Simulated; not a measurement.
# SnOYb3, PBE: a self-consistent calculation at fixed positions

Program: an electronic-structure code (development build), plane waves with its own PAW datasets. The cell matches entry 1535981 of the Crystallography Open Database, at 0.987 times its volume per atom.

## Input

Lengths are in Å, energies in eV and positions fractional. Keys for the starting density, mixing and convergence are left out.

```yaml
crystal:
  lattice:
    - [4.815392, 0.0, 0.0]
    - [0.0, 4.815392, 0.0]
    - [0.0, 0.0, 4.815392]
  atoms:
    - { symbol: Sn, position: [0.0, 0.0, 0.0] }
    - { symbol: O, position: [0.5, 0.5, 0.5] }
    - { symbol: Yb, position: [0.0, 0.5, 0.5] }
    - { symbol: Yb, position: [0.5, 0.0, 0.5] }
    - { symbol: Yb, position: [0.5, 0.5, 0.0] }
kpoints:
  mp_grid: { grid: [4, 4, 4], shift: [0.0, 0.0, 0.0] }
magnetization:
  spin_polarized: false
scf:
  occupations: { method: fermi_dirac }
  lower_state_search: "off"
hamiltonian:
  pseudopotentials: { kind: paw }
  xc: pbe
basis:
  ecutwfc: 420
```

## Result

- Free energy: -47981.9935 eV per cell, -9596.3987 eV per atom (its zero depends on the PAW datasets)
- Energy extrapolated to zero smearing: -47981.9081 eV per cell
- Valence electrons: 92
- k-points at the start of the run: 10
- Spin: not polarised

Electrons near each atom are the smooth valence density's integral over a sphere (radii in Å: Sn 1.40, O 0.95, Yb 1.40). The spheres may overlap, only waves up to 11 Å⁻¹ are summed, and the values aren't ionic charges.

| Atom | Electrons |
|---|---|
| Sn 1 | 12.30 |
| O 2 | 5.67 |
| Yb 3 | 22.12 |
| Yb 4 | 22.12 |
| Yb 5 | 22.12 |

Long-wave Fourier components of the smooth valence density, as its integral over the cell times exp(-iG·r), in electrons:

| h k l | d, Å | Re | Im |
|---|---|---|---|
| 0 0 1 | 4.815 | -14.4 | 0.00 |
| 0 1 0 | 4.815 | -14.4 | 0.00 |
| 1 0 0 | 4.815 | -14.4 | 0.00 |
| 0 1 1 | 3.405 | -3.76 | 0.00 |
| 0 1 -1 | 3.405 | -3.76 | 0.00 |
| 1 0 1 | 3.405 | -3.76 | 0.00 |
| 1 0 -1 | 3.405 | -3.76 | 0.00 |
| 1 1 0 | 3.405 | -3.76 | 0.00 |
| 1 -1 0 | 3.405 | -3.76 | 0.00 |
| 1 1 1 | 2.780 | 50.4 | 0.00 |
| 1 1 -1 | 2.780 | 50.4 | 0.00 |
| 1 -1 1 | 2.780 | 50.4 | 0.00 |
| 1 -1 -1 | 2.780 | 50.4 | 0.00 |
| 0 0 2 | 2.408 | 52.9 | 0.00 |

This state isn't known to be the ground state.
